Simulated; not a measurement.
# Lu2As2O8, r2SCAN: a self-consistent calculation at fixed positions

Program: an electronic-structure code (development build), plane waves with its own PAW datasets. The cell is a known structure type with other elements put in, at an estimated volume, with no exact symmetry. It was generated, and needn't be a real material.

## Input

Lengths are in Å, energies in eV and positions fractional. Keys for the starting density, mixing and convergence are left out.

```yaml
crystal:
  lattice:
    - [-3.40941505, 3.48658989, 3.04750543]
    - [3.40433793, -3.40921997, 2.95346528]
    - [3.38905903, 3.38886295, -2.95925639]
  atoms:
    - { symbol: Lu, position: [0.883326, 0.116491, 0.732853] }
    - { symbol: Lu, position: [0.13329, 0.886712, 0.235568] }
    - { symbol: As, position: [0.637191, 0.370154, 0.241071] }
    - { symbol: As, position: [0.397408, 0.640253, 0.757633] }
    - { symbol: O, position: [0.282938, 0.210307, 0.070857] }
    - { symbol: O, position: [0.242183, 0.641364, 0.916158] }
    - { symbol: O, position: [0.663293, 0.221143, 0.451968] }
    - { symbol: O, position: [0.249643, 0.324167, 0.598849] }
    - { symbol: O, position: [0.716359, 0.792307, 0.910454] }
    - { symbol: O, position: [0.79699, 0.709266, 0.429656] }
    - { symbol: O, position: [0.366142, 0.78855, 0.551149] }
    - { symbol: O, position: [0.805303, 0.37732, 0.084343] }
kpoints:
  mp_grid: { grid: [4, 4, 4], shift: [0.0, 0.0, 0.0] }
magnetization:
  spin_polarized: false
scf:
  occupations: { method: fermi_dirac }
  lower_state_search: "off"
hamiltonian:
  pseudopotentials: { kind: paw }
  xc: r2scan
basis:
  ecutwfc: 500
```

## Result

- Free energy: -43767.5186 eV per cell, -3647.2932 eV per atom (its zero depends on the PAW datasets)
- Energy extrapolated to zero smearing: -43767.5186 eV per cell
- Valence electrons: 128
- k-points at the start of the run: 36
- Spin: not polarised

Electrons near each atom are the smooth valence density's integral over a sphere (radii in Å: Lu 1.40, As 1.40, O 0.95). The spheres may overlap, only waves up to 11 Å⁻¹ are summed, and the values aren't ionic charges.

| Atom | Electrons |
|---|---|
| Lu 1 | 23.01 |
| Lu 2 | 22.88 |
| As 3 | 18.86 |
| As 4 | 20.82 |
| O 5 | 5.94 |
| O 6 | 6.34 |
| O 7 | 5.94 |
| O 8 | 6.31 |
| O 9 | 6.22 |
| O 10 | 6.06 |
| O 11 | 5.96 |
| O 12 | 6.19 |

Long-wave Fourier components of the smooth valence density, as its integral over the cell times exp(-iG·r), in electrons:

| h k l | d, Å | Re | Im |
|---|---|---|---|
| 1 -1 0 | 4.846 | 1.93 | 1.19 |
| 0 0 1 | 4.817 | 0.00 | 1.54 |
| 1 0 0 | 4.579 | 6.71 | 0.33 |
| 1 0 -1 | 4.500 | 7.69 | -1.93 |
| 0 1 0 | 4.493 | 8.94 | 1.00 |
| 0 1 -1 | 4.463 | -5.77 | 1.99 |
| 1 -1 1 | 3.437 | -64.5 | 1.48 |
| 1 -1 -1 | 3.397 | 66.8 | -7.62 |
| 1 1 -1 | 3.000 | 2.35 | -1.92 |
| 2 -1 0 | 2.763 | 1.47 | -3.27 |
| 1 0 1 | 2.750 | -1.21 | -4.99 |
| 2 -1 -1 | 2.735 | 3.28 | -2.21 |
| 0 1 1 | 2.721 | -1.16 | 1.64 |
| 1 -2 1 | 2.710 | -0.49 | -1.71 |

This state isn't known to be the ground state.
